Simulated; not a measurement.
# PdHgCl6Cs2, PBE: a self-consistent calculation at fixed positions

Program: an electronic-structure code (development build), plane waves with its own PAW datasets. The cell is a slab in vacuum. It was generated, and needn't be a real material.

## Input

Lengths are in Å, energies in eV and positions fractional. Keys for the starting density, mixing and convergence are left out.

```yaml
crystal:
  lattice:
    - [7.401796, 0.0, 0.0]
    - [3.651197, -6.454496, 0.0]
    - [0.0, 0.0, 18.582779]
  atoms:
    - { symbol: Pd, position: [0.895478, 0.85139, 0.132323] }
    - { symbol: Hg, position: [0.246328, 0.15424, 0.291086] }
    - { symbol: Cl, position: [0.101137, 0.452451, 0.222313] }
    - { symbol: Cl, position: [0.674739, 0.261358, 0.031271] }
    - { symbol: Cs, position: [0.547083, 0.528431, 0.217087] }
    - { symbol: Cs, position: [0.200366, 0.197279, 0.041914] }
    - { symbol: Cl, position: [0.021725, 0.01107, 0.203113] }
    - { symbol: Cl, position: [0.167183, 0.720279, 0.057585] }
    - { symbol: Cl, position: [0.743686, 0.719571, 0.055513] }
    - { symbol: Cl, position: [0.608808, 0.989262, 0.197509] }
kpoints:
  mp_grid: { grid: [3, 3, 1], shift: [0.0, 0.0, 0.0] }
magnetization:
  spin_polarized: false
scf:
  occupations: { method: fermi_dirac }
  lower_state_search: "off"
hamiltonian:
  pseudopotentials: { kind: paw }
  xc: pbe
basis:
  ecutwfc: 420
```

## Result

- Free energy: -38613.6995 eV per cell, -3861.3700 eV per atom (its zero depends on the PAW datasets)
- Energy extrapolated to zero smearing: -38613.6137 eV per cell
- Valence electrons: 98
- k-points at the start of the run: 5
- Spin: not polarised

Electrons near each atom are the smooth valence density's integral over a sphere (radii in Å: Pd 1.40, Hg 1.40, Cl 1.28, Cs 1.40). The spheres may overlap, only waves up to 11 Å⁻¹ are summed, and the values aren't ionic charges.

| Atom | Electrons |
|---|---|
| Pd 1 | 17.49 |
| Hg 2 | 18.52 |
| Cl 3 | 6.21 |
| Cl 4 | 6.05 |
| Cs 5 | 6.67 |
| Cs 6 | 6.67 |
| Cl 7 | 6.26 |
| Cl 8 | 6.24 |
| Cl 9 | 6.19 |
| Cl 10 | 6.29 |

Long-wave Fourier components of the smooth valence density, as its integral over the cell times exp(-iG·r), in electrons:

| h k l | d, Å | Re | Im |
|---|---|---|---|
| 0 0 1 | 18.583 | 42.3 | -68.9 |
| 0 0 2 | 9.291 | -19.0 | -35.8 |
| 0 1 0 | 6.455 | 18.8 | -2.81 |
| 1 0 0 | 6.442 | 15.0 | -6.57 |
| 1 1 0 | 6.400 | -14.4 | 7.93 |
| 0 0 3 | 6.194 | -1.36 | 2.07 |
| 0 1 1 | 6.097 | 0.82 | -4.40 |
| 0 1 -1 | 6.097 | 8.49 | 27.1 |
| 1 0 1 | 6.087 | 0.88 | 1.32 |
| 1 0 -1 | 6.087 | 18.9 | 22.4 |
| 1 1 1 | 6.051 | 6.31 | 28.2 |
| 1 1 -1 | 6.051 | -0.27 | 1.16 |
| 0 1 2 | 5.301 | 13.0 | 3.68 |
| 0 1 -2 | 5.301 | -29.3 | 15.9 |

This state isn't known to be the ground state.
